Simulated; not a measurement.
# CrRb2I6, r2SCAN: a self-consistent calculation at fixed positions

Program: an electronic-structure code (development build), plane waves with its own PAW datasets. The cell is a known structure type with other elements put in, then strained and with its atoms displaced. It was generated, and needn't be a real material.

## Input

Lengths are in Å, energies in eV and positions fractional. Keys for the starting density, mixing and convergence are left out.

```yaml
crystal:
  lattice:
    - [0.020269, 5.644044, 5.648215]
    - [5.680373, 0.003295, 5.66519]
    - [5.686023, 5.666669, -0.002355]
  atoms:
    - { symbol: Cr, position: [0.99449, 0.996915, 0.998884] }
    - { symbol: Rb, position: [0.221459, 0.260657, 0.276809] }
    - { symbol: Rb, position: [0.732936, 0.77182, 0.74216] }
    - { symbol: I, position: [0.774587, 0.232698, 0.21372] }
    - { symbol: I, position: [0.258894, 0.757158, 0.212069] }
    - { symbol: I, position: [0.240927, 0.761069, 0.773277] }
    - { symbol: I, position: [0.762591, 0.25946, 0.729488] }
    - { symbol: I, position: [0.266398, 0.223039, 0.744132] }
    - { symbol: I, position: [0.766255, 0.744911, 0.232798] }
kpoints:
  mp_grid: { grid: [3, 3, 3], shift: [0.0, 0.5, 0.5] }
magnetization:
  spin_polarized: false
scf:
  occupations: { method: fermi_dirac, width: 0.0101 }
  lower_state_search: "off"
hamiltonian:
  pseudopotentials: { kind: paw }
  xc: r2scan
basis:
  ecutwfc: 500
```

## Result

- Free energy: -55113.4622 eV per cell, -6123.7180 eV per atom (its zero depends on the PAW datasets)
- Energy extrapolated to zero smearing: -55113.4578 eV per cell
- Valence electrons: 134
- k-points at the start of the run: 14
- Spin: not polarised

Electrons near each atom are the smooth valence density's integral over a sphere (radii in Å: Cr 1.40, Rb 1.40, I 1.40). The spheres may overlap, only waves up to 11 Å⁻¹ are summed, and the values aren't ionic charges.

| Atom | Electrons |
|---|---|
| Cr 1 | 13.09 |
| Rb 2 | 7.44 |
| Rb 3 | 7.44 |
| I 4 | 15.12 |
| I 5 | 15.11 |
| I 6 | 15.12 |
| I 7 | 15.09 |
| I 8 | 15.10 |
| I 9 | 15.10 |

Long-wave Fourier components of the smooth valence density, as its integral over the cell times exp(-iG·r), in electrons:

| h k l | d, Å | Re | Im |
|---|---|---|---|
| 0 0 1 | 6.549 | 19.2 | 0.87 |
| 1 1 1 | 6.545 | 21.4 | 1.04 |
| 0 1 0 | 6.540 | 17.6 | 0.46 |
| 1 0 0 | 6.514 | 16.6 | 0.26 |
| 0 1 1 | 5.673 | 28.0 | 9.63 |
| 1 1 0 | 5.658 | 27.1 | -4.14 |
| 1 0 1 | 5.654 | 27.4 | -5.07 |
| 1 1 2 | 4.014 | -0.90 | -3.88 |
| 1 2 1 | 4.011 | -1.94 | -5.17 |
| 0 1 -1 | 4.006 | -2.52 | 4.27 |
| 1 0 -1 | 4.001 | -2.65 | 2.86 |
| 1 -1 0 | 3.995 | -3.47 | -0.06 |
| 2 1 1 | 3.992 | -3.26 | 2.41 |
| 1 2 2 | 3.425 | 3.63 | 1.30 |

This state isn't known to be the ground state.
